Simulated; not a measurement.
# YAs, r2SCAN: a self-consistent calculation at fixed positions

Program: an electronic-structure code (development build), plane waves with its own PAW datasets. The cell matches entry 7222977 of the Crystallography Open Database, at 0.979 times its volume per atom.

## Input

Lengths are in Å, energies in eV and positions fractional. Keys for the starting density, mixing and convergence are left out.

```yaml
crystal:
  lattice:
    - [0.0, 2.884711, 2.884711]
    - [2.884711, 0.0, 2.884711]
    - [2.884711, 2.884711, 0.0]
  atoms:
    - { symbol: "Y", position: [0.0, 0.0, 0.0] }
    - { symbol: As, position: [0.5, 0.5, 0.5] }
kpoints:
  mp_grid: { grid: [5, 5, 5], shift: [0.0, 0.0, 0.0] }
magnetization:
  spin_polarized: false
scf:
  occupations: { method: methfessel_paxton, width: 0.033 }
  lower_state_search: "off"
hamiltonian:
  pseudopotentials: { kind: paw }
  xc: r2scan
basis:
  ecutwfc: 500
```

## Result

- Free energy: -8727.9327 eV per cell, -4363.9664 eV per atom (its zero depends on the PAW datasets)
- Energy extrapolated to zero smearing: -8727.9326 eV per cell
- Valence electrons: 26
- k-points at the start of the run: 10
- Spin: not polarised

Electrons near each atom are the smooth valence density's integral over a sphere (radii in Å: Y 1.40, As 1.40). The spheres may overlap, only waves up to 11 Å⁻¹ are summed, and the values aren't ionic charges.

| Atom | Electrons |
|---|---|
| Y 1 | 8.82 |
| As 2 | 14.34 |

Long-wave Fourier components of the smooth valence density, as its integral over the cell times exp(-iG·r), in electrons:

| h k l | d, Å | Re | Im |
|---|---|---|---|
| 0 0 1 | 3.331 | -5.03 | 0.00 |
| 0 1 0 | 3.331 | -5.03 | 0.00 |
| 1 0 0 | 3.331 | -5.03 | 0.00 |
| 1 1 1 | 3.331 | -5.03 | 0.00 |
| 0 1 1 | 2.885 | 14.9 | 0.00 |
| 1 0 1 | 2.885 | 14.9 | 0.00 |
| 1 1 0 | 2.885 | 14.9 | 0.00 |
| 0 1 -1 | 2.040 | 10.2 | 0.00 |
| 1 0 -1 | 2.040 | 10.2 | 0.00 |
| 1 1 2 | 2.040 | 10.2 | 0.00 |
| 1 2 1 | 2.040 | 10.2 | 0.00 |
| 1 -1 0 | 2.040 | 10.2 | 0.00 |
| 2 1 1 | 2.040 | 10.2 | 0.00 |
| 0 1 2 | 1.740 | -3.98 | 0.00 |

This state isn't known to be the ground state.
